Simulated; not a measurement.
# Ge, r2SCAN0: a self-consistent calculation at fixed positions

Program: an electronic-structure code (development build), plane waves with its own PAW datasets. The cell is a known structure type with other elements put in, then strained and with its atoms displaced. It was generated, and needn't be a real material.

## Input

Lengths are in Å, energies in eV and positions fractional. Keys for the starting density, mixing and convergence are left out.

```yaml
crystal:
  lattice:
    - [-2.040881, 2.043041, 2.058412]
    - [2.043615, -2.002986, 2.021092]
    - [2.027457, 1.989563, -2.018357]
  atoms:
    - { symbol: Ge, position: [0.982207, 0.976184, 0.002654] }
kpoints:
  mp_grid: { grid: [4, 4, 4], shift: [0, 0, 0] }
magnetization:
  spin_polarized: false
scf:
  occupations: { method: fermi_dirac, width: 0.0136 }
hamiltonian:
  pseudopotentials: { kind: paw }
  xc: r2scan0
basis:
  ecutwfc: 500
```

## Result

The hybrid ran on the mesh above. Its free energy and density were then corrected to a 6×6×6 mesh, by adding the change that an r2SCAN run showed between the two meshes.

- Free energy: -4300.2966 eV per cell, -4300.2966 eV per atom (its zero depends on the PAW datasets)
- Valence electrons: 14
- k-points at the start of the run: 36
- Spin: not polarised

Electrons near each atom are the smooth valence density's integral over a sphere (radii in Å: Ge 1.40). The spheres may overlap, only waves up to 11 Å⁻¹ are summed, and the values aren't ionic charges.

| Atom | Electrons |
|---|---|
| Ge 1 | 12.23 |

Long-wave Fourier components of the smooth valence density, as its integral over the cell times exp(-iG·r), in electrons:

| h k l | d, Å | Re | Im |
|---|---|---|---|
| 1 0 0 | 2.896 | 9.29 | 1.04 |
| 0 1 0 | 2.884 | 9.20 | 1.39 |
| 1 0 -1 | 2.879 | 9.21 | 1.19 |
| 1 -1 0 | 2.874 | 9.29 | -0.35 |
| 0 0 1 | 2.855 | 9.25 | -0.15 |
| 0 1 -1 | 2.840 | 9.08 | 1.52 |
| 1 1 -1 | 2.039 | 7.14 | 2.04 |
| 1 -1 -1 | 2.035 | 7.41 | -0.16 |
| 1 -1 1 | 2.016 | 7.36 | -0.40 |
| 2 0 -1 | 1.674 | 6.14 | 1.51 |
| 1 1 0 | 1.671 | 6.11 | 1.63 |
| 2 -1 -1 | 1.668 | 6.28 | 0.57 |
| 2 -1 0 | 1.666 | 6.29 | 0.47 |
| 0 1 1 | 1.662 | 6.23 | 0.83 |

This state isn't known to be the ground state.
